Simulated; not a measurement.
# Co2Cl4, a composed functional: a self-consistent calculation at fixed positions

Program: an electronic-structure code (development build), plane waves with its own PAW datasets. The cell is a crystal's, with a point defect. It was generated, and needn't be a real material.

## Input

Lengths are in Å, energies in eV and positions fractional. Keys for the starting density, mixing and convergence are left out.

```yaml
crystal:
  lattice:
    - [2.037471, -4.923497, -3.011765]
    - [-0.002218, 1.845141, -3.014131]
    - [5.124457, 3.378271, -0.000365]
  atoms:
    - { symbol: Co, position: [0.014746, 0.054526, 0.006208] }
    - { symbol: Cl, position: [0.504996, 0.508034, 0.011978] }
    - { symbol: Co, position: [0.116256, 0.633307, 0.739959] }
    - { symbol: Cl, position: [0.661343, 0.079572, 0.781522] }
    - { symbol: Cl, position: [0.365416, 0.891342, 0.259824] }
    - { symbol: Cl, position: [0.888734, 0.355358, 0.25128] }
kpoints:
  mp_grid: { grid: [3, 5, 3], shift: [0.0, 0.0, 0.5] }
magnetization:
  spin_polarized: false
scf:
  occupations: { method: fermi_dirac }
  lower_state_search: "off"
hamiltonian:
  pseudopotentials: { kind: paw }
  xc:
    exchange: { pbe: { weight: 1.0, kappa: 1.192, mu: 0.2156 } }
    correlation: pbe
basis:
  ecutwfc: 420
```

## Result

- Free energy: -14575.2610 eV per cell, -2429.2102 eV per atom (its zero depends on the PAW datasets)
- Energy extrapolated to zero smearing: -14575.0642 eV per cell
- Valence electrons: 62
- k-points at the start of the run: 23
- Spin: not polarised

Electrons near each atom are the smooth valence density's integral over a sphere (radii in Å: Co 1.39, Cl 1.28). The spheres may overlap, only waves up to 11 Å⁻¹ are summed, and the values aren't ionic charges.

| Atom | Electrons |
|---|---|
| Co 1 | 16.43 |
| Cl 2 | 6.14 |
| Co 3 | 15.95 |
| Cl 4 | 6.14 |
| Cl 5 | 6.13 |
| Cl 6 | 6.19 |

Long-wave Fourier components of the smooth valence density, as its integral over the cell times exp(-iG·r), in electrons:

| h k l | d, Å | Re | Im |
|---|---|---|---|
| 1 0 0 | 6.030 | 18.7 | -7.25 |
| 0 0 1 | 5.792 | 21.0 | 8.42 |
| 1 0 -1 | 4.590 | 3.69 | -7.08 |
| 1 0 1 | 3.859 | 13.4 | 7.59 |
| 0 1 0 | 3.381 | 3.75 | 2.89 |
| 0 1 1 | 3.379 | 0.78 | -11.5 |
| 2 0 0 | 3.015 | 15.8 | -11.3 |
| 1 -1 -1 | 3.014 | 16.0 | 12.9 |
| 1 1 0 | 3.014 | 14.5 | 3.45 |
| 0 0 2 | 2.896 | -6.39 | -0.92 |
| 1 -1 0 | 2.889 | -6.38 | 3.70 |
| 1 1 1 | 2.886 | -7.91 | -6.14 |
| 2 0 -1 | 2.885 | -6.54 | -1.63 |
| 1 0 -2 | 2.806 | 2.76 | 7.13 |

This state isn't known to be the ground state.
